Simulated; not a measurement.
# N8Be4Si4, PBE: a self-consistent calculation at fixed positions

Program: an electronic-structure code (development build), plane waves with its own PAW datasets. The cell is strained, with displaced atoms. It was generated, and needn't be a real material.

## Input

Lengths are in Å, energies in eV and positions fractional. Keys for the starting density, mixing and convergence are left out.

```yaml
crystal:
  lattice:
    - [5.003752, 0.020817, 0.060698]
    - [0.024037, 5.619694, 0.036123]
    - [0.057002, 0.029379, 4.607145]
  atoms:
    - { symbol: "N", position: [0.096312, 0.136304, 0.372029] }
    - { symbol: "N", position: [0.925001, 0.875199, 0.894066] }
    - { symbol: "N", position: [0.413449, 0.627756, 0.876572] }
    - { symbol: "N", position: [0.586746, 0.349803, 0.386547] }
    - { symbol: Be, position: [0.084223, 0.613136, 0.98466] }
    - { symbol: Be, position: [0.936318, 0.36512, 0.51368] }
    - { symbol: Be, position: [0.419379, 0.133067, 0.510167] }
    - { symbol: Be, position: [0.58261, 0.893678, 0.989569] }
    - { symbol: "N", position: [0.070549, 0.618757, 0.388914] }
    - { symbol: "N", position: [0.904848, 0.355958, 0.907725] }
    - { symbol: "N", position: [0.422855, 0.135875, 0.882932] }
    - { symbol: "N", position: [0.57949, 0.883252, 0.385078] }
    - { symbol: Si, position: [0.069178, 0.136459, 0.986197] }
    - { symbol: Si, position: [0.918136, 0.86728, 0.516242] }
    - { symbol: Si, position: [0.425215, 0.631811, 0.498576] }
    - { symbol: Si, position: [0.587494, 0.384389, 0.998457] }
kpoints:
  mp_grid: { grid: [4, 3, 4], shift: [0.0, 0.0, 0.5] }
magnetization:
  spin_polarized: false
scf:
  occupations: { method: fermi_dirac }
  lower_state_search: "off"
hamiltonian:
  pseudopotentials: { kind: paw }
  xc: pbe
basis:
  ecutwfc: 420
```

## Result

- Free energy: -6002.7403 eV per cell, -375.1713 eV per atom (its zero depends on the PAW datasets)
- Energy extrapolated to zero smearing: -6002.7403 eV per cell
- Valence electrons: 64
- k-points at the start of the run: 24
- Spin: not polarised

Electrons near each atom are the smooth valence density's integral over a sphere (radii in Å: N 1.02, Be 1.31, Si 1.40). The spheres may overlap, only waves up to 11 Å⁻¹ are summed, and the values aren't ionic charges.

| Atom | Electrons |
|---|---|
| N 1 | 5.25 |
| N 2 | 5.35 |
| N 3 | 5.34 |
| N 4 | 5.25 |
| Be 5 | 3.40 |
| Be 6 | 3.63 |
| Be 7 | 4.11 |
| Be 8 | 3.44 |
| N 9 | 5.27 |
| N 10 | 5.57 |
| N 11 | 5.34 |
| N 12 | 5.29 |
| Si 13 | 6.31 |
| Si 14 | 5.45 |
| Si 15 | 5.42 |
| Si 16 | 6.05 |

Long-wave Fourier components of the smooth valence density, as the integral over the cell of the density times exp(-iG·r), in electrons:

| h k l | d, Å | Re | Im |
|---|---|---|---|
| 0 1 0 | 5.619 | 0.44 | -1.76 |
| 1 0 0 | 5.003 | -0.04 | 0.32 |
| 0 0 1 | 4.606 | 0.42 | 0.07 |
| 1 1 0 | 3.752 | 1.46 | 0.47 |
| 1 -1 0 | 3.721 | 0.69 | -0.15 |
| 0 1 1 | 3.584 | -0.77 | -2.25 |
| 0 1 -1 | 3.540 | 0.78 | -2.09 |
| 1 0 1 | 3.430 | 0.93 | -0.14 |
| 1 0 -1 | 3.348 | 0.52 | 1.13 |
| 1 1 1 | 2.948 | 1.10 | 0.32 |
| 1 -1 1 | 2.909 | 0.27 | 0.46 |
| 1 -1 -1 | 2.881 | 0.67 | -0.60 |
| 1 1 -1 | 2.871 | 2.08 | -2.37 |
| 0 2 0 | 2.810 | -2.47 | -0.17 |

This state isn't known to be the ground state.
